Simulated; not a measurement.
# Ba2Mn2O6, revPBE +U: a self-consistent calculation at fixed positions

Program: an electronic-structure code (development build), plane waves with its own PAW datasets. The cell is a known structure type with other elements put in, at an estimated volume. It was generated, and needn't be a real material.

## Input

Lengths are in Å, energies in eV and positions fractional. Keys for the starting density, mixing and convergence are left out.

```yaml
crystal:
  lattice:
    - [8.037482, 0.0, 0.0]
    - [0.011502, 4.018721, 0.0]
    - [0.011502, 0.011472, 4.018711]
  atoms:
    - { symbol: Ba, position: [0.0, 0.0, 0.0] }
    - { symbol: Ba, position: [0.5, 0.0, 0.0] }
    - { symbol: Mn, position: [0.24465, 0.4893, 0.4893] }
    - { symbol: Mn, position: [0.74465, 0.4893, 0.4893] }
    - { symbol: O, position: [0.25565, 0.5113, 0.02] }
    - { symbol: O, position: [0.75565, 0.5113, 0.02] }
    - { symbol: O, position: [0.01, 0.5113, 0.5113] }
    - { symbol: O, position: [0.51, 0.5113, 0.5113] }
    - { symbol: O, position: [0.25565, 0.02, 0.5113] }
    - { symbol: O, position: [0.75565, 0.02, 0.5113] }
kpoints:
  mp_grid: { grid: [3, 5, 5], shift: [0.5, 0.0, 0.0] }
magnetization:
  spin_polarized: true
scf:
  occupations: { method: fermi_dirac }
hamiltonian:
  pseudopotentials: { kind: paw }
  xc: revpbe
  hubbard:
    projectors: all-electron-ortho-atomic
    sites: [{ species: Mn, l: d, u: 4.86, j: 0.98 }]
    double_counting: amf
basis:
  ecutwfc: 420
```

## Result

- Free energy: -23139.1942 eV per cell, -2313.9194 eV per atom (its zero depends on the PAW datasets)
- Energy extrapolated to zero smearing: -23139.1681 eV per cell
- Valence electrons: 86
- k-points at the start of the run: 24
- Spin: collinear
- Total spin moment of the cell: about 1.9 μB

Electrons near each atom are the smooth valence density's integral over a sphere (radii in Å: Ba 1.40, Mn 1.40, O 0.95). The spheres may overlap, only waves up to 11 Å⁻¹ are summed, and the values aren't ionic charges. The spin moments are the program's own, from other spheres that don't overlap.

| Atom | Electrons | Spin moment, μB |
|---|---|---|
| Ba 1 | 7.43 | 0.00 |
| Ba 2 | 7.43 | 0.00 |
| Mn 3 | 15.01 | 0.35 |
| Mn 4 | 15.01 | 0.35 |
| O 5 | 5.65 | 0.17 |
| O 6 | 5.65 | 0.17 |
| O 7 | 5.65 | 0.17 |
| O 8 | 5.65 | 0.17 |
| O 9 | 5.65 | 0.17 |
| O 10 | 5.65 | 0.17 |

Long-wave Fourier components of the smooth valence density, as the integral over the cell of the density times exp(-iG·r), in electrons:

| h k l | d, Å | Re | Im |
|---|---|---|---|
| 2 0 0 | 4.019 | -23.1 | -1.44 |
| 0 0 1 | 4.019 | -23.1 | -1.45 |
| 0 1 0 | 4.019 | -23.1 | -1.45 |
| 0 1 1 | 2.846 | 17.2 | 4.92 |
| 2 0 1 | 2.846 | 17.2 | 4.92 |
| 2 1 0 | 2.846 | 17.2 | 4.92 |
| 2 0 -1 | 2.838 | 17.1 | 0.00 |
| 2 -1 0 | 2.838 | 17.1 | 0.00 |
| 0 1 -1 | 2.838 | 17.1 | 0.00 |
| 2 1 1 | 2.327 | 7.96 | -9.37 |
| 2 -1 -1 | 2.318 | 8.27 | 3.13 |
| 2 1 -1 | 2.318 | 8.27 | -3.13 |
| 2 -1 1 | 2.318 | 8.27 | -3.13 |
| 4 0 0 | 2.009 | 34.6 | -1.24 |

This state isn't known to be the ground state.
